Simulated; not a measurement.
# Cl6PtMn, a composed functional: a self-consistent calculation at fixed positions

Program: an electronic-structure code (development build), plane waves with its own PAW datasets. The cell is a known structure type with other elements put in, at an estimated volume. It was generated, and needn't be a real material.

## Input

Lengths are in Å, energies in eV and positions fractional. Keys for the starting density, mixing and convergence are left out.

```yaml
crystal:
  lattice:
    - [6.485323, 0.0, 0.0]
    - [-3.242662, 5.616455, 0.0]
    - [0.0, -3.744299, 6.04362]
  atoms:
    - { symbol: Cl, position: [0.239, 0.888, 0.76] }
    - { symbol: Cl, position: [0.872, 0.111, 0.76] }
    - { symbol: Cl, position: [0.649, 0.521, 0.76] }
    - { symbol: Cl, position: [0.761, 0.112, 0.24] }
    - { symbol: Cl, position: [0.128, 0.889, 0.24] }
    - { symbol: Cl, position: [0.351, 0.479, 0.24] }
    - { symbol: Pt, position: [0.0, 0.0, 0.0] }
    - { symbol: Mn, position: [0.5, 0.0, 0.5] }
kpoints:
  mp_grid: { grid: [2, 2, 2], shift: [0, 0, 0] }
magnetization:
  spin_polarized: false
scf:
  occupations: { method: fermi_dirac }
hamiltonian:
  pseudopotentials: { kind: paw }
  xc:
    exchange: pbe
    correlation: pbe
    exx: { coeff: 0.264, omega: 0.147 }
basis:
  ecutwfc: 420
```

## Result

The hybrid ran on the mesh above. Its free energy and density were then corrected to a 4×4×3 mesh, by adding the change that a PBE run showed between the two meshes.

- Free energy: -22904.5551 eV per cell, -2863.0694 eV per atom (its zero depends on the PAW datasets)
- Valence electrons: 75
- k-points at the start of the run: 4
- Spin: not polarised

Electrons near each atom are the smooth valence density's integral over a sphere (radii in Å: Cl 1.28, Pt 1.40, Mn 1.40). The spheres may overlap, only waves up to 11 Å⁻¹ are summed, and the values aren't ionic charges.

| Atom | Electrons |
|---|---|
| Cl 1 | 6.17 |
| Cl 2 | 6.17 |
| Cl 3 | 6.17 |
| Cl 4 | 6.17 |
| Cl 5 | 6.17 |
| Cl 6 | 6.17 |
| Pt 7 | 16.77 |
| Mn 8 | 13.71 |

Long-wave Fourier components of the smooth valence density, as its integral over the cell times exp(-iG·r), in electrons:

| h k l | d, Å | Re | Im |
|---|---|---|---|
| 0 0 1 | 6.044 | 4.48 | 0.00 |
| 0 1 -1 | 5.365 | 3.93 | 0.00 |
| 1 0 0 | 5.365 | 3.93 | 0.00 |
| 1 -1 0 | 5.365 | 3.93 | 0.00 |
| 1 -1 1 | 4.774 | 32.2 | 0.00 |
| 0 1 0 | 4.774 | 32.2 | 0.00 |
| 1 0 -1 | 4.774 | 32.2 | 0.00 |
| 0 1 -2 | 3.527 | 18.7 | 0.00 |
| 1 0 1 | 3.527 | 18.7 | 0.00 |
| 1 -1 -1 | 3.527 | 18.7 | 0.00 |
| 1 -2 1 | 3.243 | 11.7 | 0.00 |
| 1 1 -1 | 3.243 | 11.7 | 0.00 |
| 2 -1 0 | 3.243 | 11.7 | 0.00 |
| 1 0 -2 | 3.046 | -0.29 | 0.00 |

This state isn't known to be the ground state.
